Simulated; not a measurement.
# Ni2Ag2O4, BLYP: a self-consistent calculation at fixed positions

Program: an electronic-structure code (development build), plane waves with its own PAW datasets. The cell is strained, with displaced atoms. It was generated, and needn't be a real material.

## Input

Lengths are in Å, energies in eV and positions fractional. Keys for the starting density, mixing and convergence are left out.

```yaml
crystal:
  lattice:
    - [4.363301, 2.455752, 0.037864]
    - [-1.461733, 2.468395, -0.028843]
    - [1.523924, 0.789318, 6.214078]
  atoms:
    - { symbol: Ni, position: [0.990375, 0.53893, 0.487942] }
    - { symbol: Ni, position: [0.497387, 0.971107, 0.496282] }
    - { symbol: Ag, position: [0.027795, 0.053949, 0.957828] }
    - { symbol: Ag, position: [0.505077, 0.511192, 0.998032] }
    - { symbol: O, position: [0.406114, 0.524255, 0.342796] }
    - { symbol: O, position: [0.861284, 0.012896, 0.350789] }
    - { symbol: O, position: [0.121706, 0.993777, 0.642336] }
    - { symbol: O, position: [0.607647, 0.550586, 0.675356] }
kpoints:
  mp_grid: { grid: [4, 6, 3], shift: [0.5, 0.0, 0.5] }
magnetization:
  spin_polarized: false
scf:
  occupations: { method: fermi_dirac }
  lower_state_search: "off"
hamiltonian:
  pseudopotentials: { kind: paw }
  xc: blyp
basis:
  ecutwfc: 420
```

## Result

- Free energy: -29179.4139 eV per cell, -3647.4267 eV per atom (its zero depends on the PAW datasets)
- Energy extrapolated to zero smearing: -29179.3208 eV per cell
- Valence electrons: 98
- k-points at the start of the run: 36
- Spin: not polarised

Electrons near each atom are the smooth valence density's integral over a sphere (radii in Å: Ni 1.38, Ag 1.40, O 0.95). The spheres may overlap, only waves up to 11 Å⁻¹ are summed, and the values aren't ionic charges.

| Atom | Electrons |
|---|---|
| Ni 1 | 18.57 |
| Ni 2 | 19.13 |
| Ag 3 | 18.20 |
| Ag 4 | 18.21 |
| O 5 | 5.72 |
| O 6 | 5.70 |
| O 7 | 5.75 |
| O 8 | 5.68 |

Long-wave Fourier components of the smooth valence density, as its integral over the cell times exp(-iG·r), in electrons:

| h k l | d, Å | Re | Im |
|---|---|---|---|
| 0 0 1 | 6.200 | -12.1 | 3.20 |
| 1 0 0 | 4.816 | -1.56 | -0.79 |
| 1 0 1 | 4.435 | 0.65 | 0.43 |
| 1 0 -1 | 3.382 | -2.04 | -5.25 |
| 0 0 2 | 3.100 | 44.4 | 9.95 |
| 1 0 2 | 3.007 | -0.79 | 4.41 |
| 0 1 0 | 2.868 | -0.26 | 4.20 |
| 0 1 -1 | 2.622 | -2.38 | -12.0 |
| 0 1 1 | 2.584 | -1.81 | -5.79 |
| 2 0 1 | 2.485 | 8.75 | -4.45 |
| 1 -1 0 | 2.481 | 8.96 | 2.12 |
| 1 1 0 | 2.447 | 6.99 | -7.80 |
| 1 -1 1 | 2.440 | 45.1 | 7.90 |
| 2 0 0 | 2.408 | 45.7 | -2.64 |

This state isn't known to be the ground state.
